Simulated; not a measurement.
# Zn16O16, LDA +U: a self-consistent calculation at fixed positions

Program: an electronic-structure code (development build), plane waves with its own PAW datasets. The cell is a crystal's, with a point defect. It was generated, and needn't be a real material.

## Input

Lengths are in Å, energies in eV and positions fractional. Keys for the starting density, mixing and convergence are left out.

```yaml
crystal:
  lattice:
    - [6.51771872, 0.0, 0.0]
    - [-3.25885936, 5.64450999, 0.0]
    - [0.0, 0.0, 10.52611574]
  atoms:
    - { symbol: Zn, position: [0.166666667, 0.833333333, 0.0] }
    - { symbol: Zn, position: [0.166666667, 0.833333333, 0.5] }
    - { symbol: Zn, position: [0.189669364, 0.344834682, 0.00417499] }
    - { symbol: Zn, position: [0.166666667, 0.333333333, 0.5] }
    - { symbol: Zn, position: [0.655165318, 0.810330636, 0.00417499] }
    - { symbol: Zn, position: [0.666666667, 0.833333333, 0.5] }
    - { symbol: Zn, position: [0.655165318, 0.344834682, 0.00417499] }
    - { symbol: Zn, position: [0.666666667, 0.333333333, 0.5] }
    - { symbol: Zn, position: [0.333333333, 0.666666667, 0.25] }
    - { symbol: Zn, position: [0.333333333, 0.666666667, 0.75] }
    - { symbol: Zn, position: [0.333333333, 0.166666667, 0.25] }
    - { symbol: Zn, position: [0.333333333, 0.166666667, 0.75] }
    - { symbol: Zn, position: [0.833333333, 0.666666667, 0.25] }
    - { symbol: Zn, position: [0.833333333, 0.666666667, 0.75] }
    - { symbol: Zn, position: [0.833333333, 0.166666667, 0.25] }
    - { symbol: Zn, position: [0.833333333, 0.166666667, 0.736977667] }
    - { symbol: O, position: [0.166666667, 0.833333333, 0.1895] }
    - { symbol: O, position: [0.166666667, 0.833333333, 0.6895] }
    - { symbol: O, position: [0.166666667, 0.333333333, 0.1895] }
    - { symbol: O, position: [0.166666667, 0.333333333, 0.6895] }
    - { symbol: O, position: [0.666666667, 0.833333333, 0.1895] }
    - { symbol: O, position: [0.666666667, 0.833333333, 0.6895] }
    - { symbol: O, position: [0.666666667, 0.333333333, 0.1895] }
    - { symbol: O, position: [0.666666667, 0.333333333, 0.6895] }
    - { symbol: O, position: [0.333333333, 0.666666667, 0.4395] }
    - { symbol: O, position: [0.333333333, 0.666666667, 0.9395] }
    - { symbol: O, position: [0.333333333, 0.166666667, 0.4395] }
    - { symbol: O, position: [0.333333333, 0.166666667, 0.9395] }
    - { symbol: O, position: [0.833333333, 0.666666667, 0.4395] }
    - { symbol: O, position: [0.833333333, 0.666666667, 0.9395] }
    - { symbol: O, position: [0.833333333, 0.166666667, 0.4395] }
    - { symbol: O, position: [0.833333333, 0.166666667, 0.9395], spin: 1.0 }
kpoints:
  mp_grid: { grid: [3, 3, 2], shift: [0.0, 0.0, 0.0] }
magnetization:
  spin_polarized: true
scf:
  occupations: { method: fermi_dirac }
hamiltonian:
  pseudopotentials: { kind: paw }
  xc: lda
  hubbard:
    projectors: all-electron-ortho-atomic
    sites: [{ species: O, l: p, u_eff: 5.3 }]
basis:
  ecutwfc: 420
total_charge: 1
```

## Result

- Free energy: -60812.3894 eV per cell, -1900.3872 eV per atom (its zero depends on the PAW datasets)
- Energy extrapolated to zero smearing: -60812.2791 eV per cell
- Valence electrons: 287
- k-points at the start of the run: 6
- Spin: collinear, with every site's spin moment under 0.01 μB

Electrons near each atom are the smooth valence density's integral over a sphere (radii in Å: Zn 1.40, O 0.95). The spheres may overlap, only waves up to 11 Å⁻¹ are summed, and the values aren't ionic charges.

| Atom | Electrons |
|---|---|
| Zn 1 | 11.71 |
| Zn 2 | 11.71 |
| Zn 3 | 11.76 |
| Zn 4 | 11.72 |
| Zn 5 | 11.76 |
| Zn 6 | 11.72 |
| Zn 7 | 11.76 |
| Zn 8 | 11.72 |
| Zn 9 | 11.73 |
| Zn 10 | 11.71 |
| Zn 11 | 11.73 |
| Zn 12 | 11.71 |
| Zn 13 | 11.73 |
| Zn 14 | 11.71 |
| Zn 15 | 11.70 |
| Zn 16 | 11.73 |
| O 17 | 5.72 |
| O 18 | 5.73 |
| O 19 | 5.73 |
| O 20 | 5.73 |
| O 21 | 5.73 |
| O 22 | 5.73 |
| O 23 | 5.73 |
| O 24 | 5.73 |
| O 25 | 5.72 |
| O 26 | 5.74 |
| O 27 | 5.72 |
| O 28 | 5.74 |
| O 29 | 5.72 |
| O 30 | 5.74 |
| O 31 | 5.72 |
| O 32 | 5.61 |

Long-wave Fourier components of the smooth valence density, as its integral over the cell times exp(-iG·r), in electrons:

| h k l | d, Å | Re | Im |
|---|---|---|---|
| 0 0 1 | 10.526 | -0.94 | -0.94 |
| 0 1 0 | 5.644 | -2.61 | 1.43 |
| 1 0 0 | 5.644 | -2.61 | -1.43 |
| 1 -1 0 | 5.644 | 2.61 | -1.43 |
| 0 0 2 | 5.263 | 0.12 | -3.27 |
| 0 1 1 | 4.974 | -3.15 | 2.29 |
| 0 1 -1 | 4.974 | -2.74 | 1.91 |
| 1 0 1 | 4.974 | -2.74 | -1.91 |
| 1 0 -1 | 4.974 | -3.15 | -2.29 |
| 1 -1 1 | 4.974 | 3.15 | -2.29 |
| 1 -1 -1 | 4.974 | 2.74 | -1.91 |
| 0 1 2 | 3.849 | -3.93 | 0.80 |
| 0 1 -2 | 3.849 | -0.62 | 1.57 |
| 1 0 2 | 3.849 | -0.62 | -1.57 |

This state isn't known to be the ground state.
